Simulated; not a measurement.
# Fe3PO7, a composed functional +U: a self-consistent calculation at fixed positions

Program: an electronic-structure code (development build), plane waves with its own PAW datasets. The cell is a slab in vacuum. It was generated, and needn't be a real material.

## Input

Lengths are in Å, energies in eV and positions fractional. Keys for the starting density, mixing and convergence are left out.

```yaml
crystal:
  lattice:
    - [5.206752, 0.0, 0.0]
    - [-1.04199, -5.09384, 0.0]
    - [0.0, 0.0, 21.20888527]
  atoms:
    - { symbol: Fe, position: [0.361469, 0.354311, 0.53580168], spin: 4.0 }
    - { symbol: Fe, position: [0.51077, 0.134807, 0.4051529], spin: -4.0 }
    - { symbol: Fe, position: [0.129133, 0.518787, 0.40077543], spin: 4.0 }
    - { symbol: P, position: [0.841992, 0.889242, 0.50980442] }
    - { symbol: O, position: [0.042779, 0.02628, 0.56316089] }
    - { symbol: O, position: [0.305225, 0.283798, 0.45413776] }
    - { symbol: O, position: [0.157271, 0.524995, 0.59913773] }
    - { symbol: O, position: [0.528955, 0.099998, 0.59922458] }
    - { symbol: O, position: [0.679414, 0.666696, 0.54577188] }
    - { symbol: O, position: [0.764401, 0.095251, 0.46819496] }
    - { symbol: O, position: [0.067357, 0.748573, 0.48255202] }
kpoints:
  mp_grid: { grid: [4, 4, 1], shift: [0.5, 0.0, 0.0] }
magnetization:
  spin_polarized: true
scf:
  occupations: { method: gaussian, width: 0.1854 }
hamiltonian:
  pseudopotentials: { kind: paw }
  xc: { exchange: { pbe: 0.59, b88: 0.41 }, correlation: pbe }
  hubbard:
    projectors: all-electron-ortho-atomic
    sites: [{ species: Fe, l: d, u_eff: 5.89 }]
efield:
  axis: 3
  dipole_correction: true
basis:
  ecutwfc: 420
```

## Result

- Free energy: -18162.8559 eV per cell, -1651.1687 eV per atom (its zero depends on the PAW datasets)
- Energy extrapolated to zero smearing: -18162.8217 eV per cell
- Valence electrons: 95
- k-points at the start of the run: 8
- Spin: collinear
- Total spin moment of the cell: about 8.3 μB

Electrons near each atom are the smooth valence density's integral over a sphere (radii in Å: Fe 1.40, P 1.39, O 0.95). The spheres may overlap, only waves up to 11 Å⁻¹ are summed, and the values aren't ionic charges. The spin moments are the program's own, from other spheres that don't overlap.

| Atom | Electrons | Spin moment, μB |
|---|---|---|
| Fe 1 | 15.56 | 3.63 |
| Fe 2 | 15.60 | -3.04 |
| Fe 3 | 14.86 | 3.39 |
| P 4 | 9.46 | 0.00 |
| O 5 | 5.70 | 0.30 |
| O 6 | 5.84 | 0.05 |
| O 7 | 5.19 | 1.36 |
| O 8 | 5.16 | 1.43 |
| O 9 | 5.88 | 0.11 |
| O 10 | 5.93 | -0.01 |
| O 11 | 5.75 | 0.06 |

Long-wave Fourier components of the smooth valence density, as its integral over the cell times exp(-iG·r), in electrons:

| h k l | d, Å | Re | Im |
|---|---|---|---|
| 0 0 1 | 21.209 | -84.7 | -6.73 |
| 0 0 2 | 10.604 | 57.7 | 9.79 |
| 0 0 3 | 7.070 | -24.2 | -7.49 |
| 0 0 4 | 5.302 | -4.67 | 0.76 |
| 1 0 0 | 5.101 | -6.98 | -18.8 |
| 0 1 0 | 5.094 | -5.37 | -18.8 |
| 1 0 1 | 4.960 | 3.38 | 16.3 |
| 1 0 -1 | 4.960 | 8.62 | 15.8 |
| 0 1 1 | 4.953 | 0.56 | 17.8 |
| 0 1 -1 | 4.953 | 8.12 | 15.1 |
| 1 0 2 | 4.597 | 0.46 | -9.22 |
| 1 0 -2 | 4.597 | -7.31 | -8.76 |
| 0 1 2 | 4.592 | 4.42 | -11.7 |
| 0 1 -2 | 4.592 | -7.99 | -8.76 |

This state isn't known to be the ground state.
